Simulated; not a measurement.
# F6ZnPd, r2SCAN: a self-consistent calculation at fixed positions

Program: an electronic-structure code (development build), plane waves with its own PAW datasets. The cell is a known structure type with other elements put in, at an estimated volume. It was generated, and needn't be a real material.

## Input

Lengths are in Å, energies in eV and positions fractional. Keys for the starting density, mixing and convergence are left out.

```yaml
crystal:
  lattice:
    - [4.867906, 0.0, 0.0]
    - [-2.433953, 4.215731, 0.0]
    - [-2.433953, 1.405244, 4.596406]
  atoms:
    - { symbol: F, position: [0.25, 0.083, 0.751] }
    - { symbol: F, position: [0.917, 0.416, 0.751] }
    - { symbol: F, position: [0.584, 0.75, 0.751] }
    - { symbol: F, position: [0.75, 0.917, 0.249] }
    - { symbol: F, position: [0.083, 0.584, 0.249] }
    - { symbol: F, position: [0.416, 0.25, 0.249] }
    - { symbol: Zn, position: [0.5, 0.5, 0.5] }
    - { symbol: Pd, position: [0.0, 0.0, 0.0] }
kpoints:
  mp_grid: { grid: [5, 5, 4], shift: [0.5, 0.5, 0.0] }
magnetization:
  spin_polarized: false
scf:
  occupations: { method: fermi_dirac }
  lower_state_search: "off"
hamiltonian:
  pseudopotentials: { kind: paw }
  xc: r2scan
basis:
  ecutwfc: 500
```

## Result

- Free energy: -15167.5173 eV per cell, -1895.9397 eV per atom (its zero depends on the PAW datasets)
- Energy extrapolated to zero smearing: -15167.5172 eV per cell
- Valence electrons: 72
- k-points at the start of the run: 51
- Spin: not polarised

Electrons near each atom are the smooth valence density's integral over a sphere (radii in Å: F 0.96, Zn 1.40, Pd 1.40). The spheres may overlap, only waves up to 11 Å⁻¹ are summed, and the values aren't ionic charges.

| Atom | Electrons |
|---|---|
| F 1 | 6.70 |
| F 2 | 6.70 |
| F 3 | 6.70 |
| F 4 | 6.70 |
| F 5 | 6.70 |
| F 6 | 6.70 |
| Zn 7 | 11.72 |
| Pd 8 | 17.49 |

Long-wave Fourier components of the smooth valence density, as its integral over the cell times exp(-iG·r), in electrons:

| h k l | d, Å | Re | Im |
|---|---|---|---|
| 0 0 1 | 4.596 | 4.70 | 0.00 |
| 0 1 0 | 4.032 | 4.09 | 0.00 |
| 1 0 0 | 4.032 | 4.09 | 0.00 |
| 1 -1 -1 | 4.032 | 4.09 | 0.00 |
| 0 1 1 | 3.597 | 21.7 | 0.00 |
| 1 -1 0 | 3.597 | 21.7 | 0.00 |
| 1 0 -1 | 3.597 | 21.7 | 0.00 |
| 1 0 1 | 2.669 | 18.0 | 0.00 |
| 0 1 -1 | 2.669 | 18.0 | 0.00 |
| 1 -1 -2 | 2.669 | 18.0 | 0.00 |
| 1 -2 -1 | 2.434 | 2.62 | 0.00 |
| 2 -1 -1 | 2.434 | 2.62 | 0.00 |
| 1 1 0 | 2.434 | 2.62 | 0.00 |
| 0 1 2 | 2.308 | 1.62 | 0.00 |

This state isn't known to be the ground state.
